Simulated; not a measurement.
# Sb2Au2Eu2, PBE: a self-consistent calculation at fixed positions

Program: an electronic-structure code (development build), plane waves with its own PAW datasets. The cell is strained, with displaced atoms. It was generated, and needn't be a real material.

## Input

Lengths are in Å, energies in eV and positions fractional. Keys for the starting density, mixing and convergence are left out.

```yaml
crystal:
  lattice:
    - [2.423959, 4.096078, 0.052527]
    - [-2.419007, 4.093218, 0.016822]
    - [0.064894, 0.072772, 8.82765]
  atoms:
    - { symbol: Sb, position: [0.32611, 0.344613, 0.257217] }
    - { symbol: Sb, position: [0.677388, 0.645324, 0.741298] }
    - { symbol: Au, position: [0.338185, 0.33256, 0.749033] }
    - { symbol: Au, position: [0.679545, 0.652434, 0.245983] }
    - { symbol: Eu, position: [0.000485, 0.998535, 0.007384] }
    - { symbol: Eu, position: [0.998416, 0.0023, 0.509742] }
kpoints:
  mp_grid: { grid: [4, 4, 2], shift: [0.0, 0.0, 0.5] }
magnetization:
  spin_polarized: false
scf:
  occupations: { method: fermi_dirac }
  lower_state_search: "off"
hamiltonian:
  pseudopotentials: { kind: paw }
  xc: pbe
basis:
  ecutwfc: 420
```

## Result

- Free energy: -56791.7479 eV per cell, -9465.2913 eV per atom (its zero depends on the PAW datasets)
- Energy extrapolated to zero smearing: -56790.8089 eV per cell
- Valence electrons: 102
- k-points at the start of the run: 16
- Spin: not polarised

Electrons near each atom are the smooth valence density's integral over a sphere (radii in Å: Sb 1.40, Au 1.40, Eu 1.40). The spheres may overlap, only waves up to 11 Å⁻¹ are summed, and the values aren't ionic charges.

| Atom | Electrons |
|---|---|
| Sb 1 | 13.16 |
| Sb 2 | 13.17 |
| Au 3 | 17.86 |
| Au 4 | 17.86 |
| Eu 5 | 14.64 |
| Eu 6 | 14.65 |

Long-wave Fourier components of the smooth valence density, as its integral over the cell times exp(-iG·r), in electrons:

| h k l | d, Å | Re | Im |
|---|---|---|---|
| 0 0 1 | 8.826 | -1.04 | 0.23 |
| 0 0 2 | 4.413 | -27.9 | -3.88 |
| 1 0 0 | 4.170 | 0.24 | 0.98 |
| 0 1 0 | 4.166 | -4.50 | -1.23 |
| 1 1 0 | 4.094 | -0.23 | -0.07 |
| 1 0 1 | 3.802 | 5.97 | -0.83 |
| 0 1 -1 | 3.774 | -5.94 | -0.16 |
| 0 1 1 | 3.762 | 6.86 | 1.31 |
| 1 0 -1 | 3.740 | -5.19 | 1.13 |
| 1 1 1 | 3.738 | -5.22 | 0.60 |
| 1 1 -1 | 3.691 | 5.90 | -0.92 |
| 1 0 2 | 3.063 | 41.0 | -2.36 |
| 0 1 -2 | 3.036 | 40.6 | 2.44 |
| 1 1 2 | 3.027 | 36.9 | -1.63 |

This state isn't known to be the ground state.
